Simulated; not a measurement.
# Be16C8, r2SCAN: a self-consistent calculation at fixed positions

Program: an electronic-structure code (development build), plane waves with its own PAW datasets. The cell is a slab in vacuum. It was generated, and needn't be a real material.

## Input

Lengths are in Å, energies in eV and positions fractional. Keys for the starting density, mixing and convergence are left out.

```yaml
crystal:
  lattice:
    - [3.04786, 0.0, 0.0]
    - [1.4933, 2.653609, 0.0]
    - [0.0, 0.0, 27.936566]
  atoms:
    - { symbol: Be, position: [0.516016, 0.525056, 0.071059] }
    - { symbol: Be, position: [0.798264, 0.942368, 0.15674] }
    - { symbol: Be, position: [0.157393, 0.264774, 0.252374] }
    - { symbol: Be, position: [0.483037, 0.646346, 0.338088] }
    - { symbol: Be, position: [0.823195, 0.073115, 0.434142] }
    - { symbol: Be, position: [0.012901, 0.479245, 0.519153] }
    - { symbol: Be, position: [0.459048, 0.749453, 0.6141] }
    - { symbol: Be, position: [0.825037, 0.126561, 0.708246] }
    - { symbol: Be, position: [0.824042, 0.825712, 0.011883] }
    - { symbol: Be, position: [0.114586, 0.281317, 0.11275] }
    - { symbol: Be, position: [0.411551, 0.635332, 0.209714] }
    - { symbol: Be, position: [0.766739, 0.959046, 0.295925] }
    - { symbol: Be, position: [0.134406, 0.293735, 0.391423] }
    - { symbol: Be, position: [0.451866, 0.743389, 0.475658] }
    - { symbol: Be, position: [0.779454, 0.131516, 0.561346] }
    - { symbol: Be, position: [0.12722, 0.494208, 0.659178] }
    - { symbol: C, position: [0.184007, 0.175152, 0.046467] }
    - { symbol: C, position: [0.400589, 0.584206, 0.134345] }
    - { symbol: C, position: [0.877021, 0.897788, 0.227159] }
    - { symbol: C, position: [0.159648, 0.257963, 0.31837] }
    - { symbol: C, position: [0.482495, 0.619031, 0.409413] }
    - { symbol: C, position: [0.734748, 0.059007, 0.497063] }
    - { symbol: C, position: [0.205651, 0.430864, 0.588598] }
    - { symbol: C, position: [0.478315, 0.818879, 0.679732] }
kpoints:
  mp_grid: { grid: [7, 7, 1], shift: [0.0, 0.5, 0.0] }
magnetization:
  spin_polarized: false
scf:
  occupations: { method: fermi_dirac }
  lower_state_search: "off"
hamiltonian:
  pseudopotentials: { kind: paw }
  xc: r2scan
basis:
  ecutwfc: 500
```

## Result

- Free energy: -3505.8735 eV per cell, -146.0781 eV per atom (its zero depends on the PAW datasets)
- Energy extrapolated to zero smearing: -3505.8607 eV per cell
- Valence electrons: 64
- k-points at the start of the run: 25
- Spin: not polarised

Electrons near each atom are the smooth valence density's integral over a sphere (radii in Å: Be 1.31, C 1.06). The spheres may overlap, only waves up to 11 Å⁻¹ are summed, and the values aren't ionic charges.

| Atom | Electrons |
|---|---|
| Be 1 | 3.12 |
| Be 2 | 3.03 |
| Be 3 | 3.21 |
| Be 4 | 3.11 |
| Be 5 | 3.52 |
| Be 6 | 3.21 |
| Be 7 | 3.12 |
| Be 8 | 2.18 |
| Be 9 | 1.85 |
| Be 10 | 3.33 |
| Be 11 | 3.31 |
| Be 12 | 3.19 |
| Be 13 | 3.11 |
| Be 14 | 3.34 |
| Be 15 | 3.14 |
| Be 16 | 3.08 |
| C 17 | 3.94 |
| C 18 | 4.22 |
| C 19 | 4.25 |
| C 20 | 4.22 |
| C 21 | 4.24 |
| C 22 | 4.31 |
| C 23 | 4.12 |
| C 24 | 4.06 |

Long-wave Fourier components of the smooth valence density, as its integral over the cell times exp(-iG·r), in electrons:

| h k l | d, Å | Re | Im |
|---|---|---|---|
| 0 0 1 | 27.937 | -14.0 | -16.1 |
| 0 0 2 | 13.968 | 2.45 | -13.1 |
| 0 0 3 | 9.312 | 3.89 | -2.92 |
| 0 0 4 | 6.984 | -1.36 | -0.35 |
| 0 0 5 | 5.587 | -2.99 | -5.25 |
| 0 0 6 | 4.656 | 1.46 | -2.84 |
| 0 0 7 | 3.991 | 1.51 | 0.38 |
| 0 0 8 | 3.492 | -2.19 | -0.79 |
| 0 0 9 | 3.104 | 0.69 | -5.19 |
| 0 0 10 | 2.794 | 4.24 | -4.68 |
| 1 0 0 | 2.656 | -1.88 | -3.79 |
| 0 1 0 | 2.654 | -0.16 | 0.12 |
| 1 0 1 | 2.644 | 1.09 | -3.75 |
| 1 0 -1 | 2.644 | 2.31 | -0.12 |

This state isn't known to be the ground state.
